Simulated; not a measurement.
# O4Na2Cr2, PBE: a self-consistent calculation at fixed positions

Program: an electronic-structure code (development build), plane waves with its own PAW datasets. The cell is a known structure type with other elements put in, then strained and with its atoms displaced. It was generated, and needn't be a real material.

## Input

Lengths are in Å, energies in eV and positions fractional. Keys for the starting density, mixing and convergence are left out.

```yaml
crystal:
  lattice:
    - [4.794096, 0.000526, -0.000505]
    - [0.000314, 2.865707, 0.003551]
    - [-0.000669, 0.007855, 6.348758]
  atoms:
    - { symbol: O, position: [0.258791, 0.721736, 0.867927] }
    - { symbol: O, position: [0.68977, 0.230598, 0.142133] }
    - { symbol: Na, position: [0.240136, 0.204992, 0.138851] }
    - { symbol: Na, position: [0.752154, 0.722593, 0.875789] }
    - { symbol: Cr, position: [0.229198, 0.17486, 0.638265], spin: 3, spin_axis: [1.0, 0.0, 0.0] }
    - { symbol: Cr, position: [0.728233, 0.743694, 0.367964], spin: 3, spin_axis: [-0.5, 0.86602, 0.0] }
    - { symbol: O, position: [0.223172, 0.797107, 0.373889] }
    - { symbol: O, position: [0.759516, 0.252504, 0.598849] }
kpoints:
  mp_grid: { grid: [4, 6, 3], shift: [0.0, 0.0, 0.5] }
magnetization:
  noncollinear: true
  spin_orbit: false
scf:
  occupations: { method: fermi_dirac, width: 0.0369 }
hamiltonian:
  pseudopotentials: { kind: paw }
  xc: pbe
basis:
  ecutwfc: 420
```

## Result

- Free energy: -12000.1050 eV per cell, -1500.0131 eV per atom (its zero depends on the PAW datasets)
- Energy extrapolated to zero smearing: -12000.0978 eV per cell
- Valence electrons: 70
- k-points at the start of the run: 38
- Spin: spinor wavefunctions
- Total spin moment of the cell: about (2.8, 4.8, 0.0) μB

Electrons near each atom are the smooth valence density's integral over a sphere (radii in Å: O 0.95, Na 1.40, Cr 1.40). The spheres may overlap, only waves up to 11 Å⁻¹ are summed, and the values aren't ionic charges. The spin moments are the program's own, under a smooth weight round each atom that overlaps its neighbours', so an atom can show some of a neighbour's spin and they needn't add up to the total.

| Atom | Electrons | Spin moment (x, y, z), μB |
|---|---|---|
| O 1 | 5.64 | 0.17, 0.13, 0.00 |
| O 2 | 5.66 | 0.03, 0.21, 0.00 |
| Na 3 | 9.07 | 0.00, 0.01, 0.00 |
| Na 4 | 8.67 | 0.01, 0.01, 0.00 |
| Cr 5 | 13.35 | 2.06, 1.62, 0.00 |
| Cr 6 | 13.44 | 0.35, 2.58, 0.00 |
| O 7 | 5.63 | 0.13, 0.11, 0.00 |
| O 8 | 5.64 | 0.04, 0.20, 0.00 |

Long-wave Fourier components of the smooth valence density, as its integral over the cell times exp(-iG·r), in electrons:

| h k l | d, Å | Re | Im |
|---|---|---|---|
| 0 0 1 | 6.349 | -6.47 | -1.20 |
| 1 0 0 | 4.794 | -0.58 | -0.33 |
| 1 0 -1 | 3.826 | -7.77 | -3.55 |
| 1 0 1 | 3.825 | 4.14 | 1.83 |
| 0 0 2 | 3.174 | -3.57 | 0.52 |
| 0 1 0 | 2.866 | 5.42 | 0.91 |
| 1 0 -2 | 2.647 | 13.8 | 3.59 |
| 1 0 2 | 2.647 | -13.3 | 1.90 |
| 0 1 1 | 2.614 | -0.96 | -0.34 |
| 0 1 -1 | 2.610 | -4.73 | 1.15 |
| 1 1 0 | 2.460 | -11.5 | -7.49 |
| 1 -1 0 | 2.459 | 12.8 | -6.03 |
| 2 0 0 | 2.397 | -40.9 | -7.73 |
| 1 1 1 | 2.295 | 2.73 | 4.30 |

This state isn't known to be the ground state.
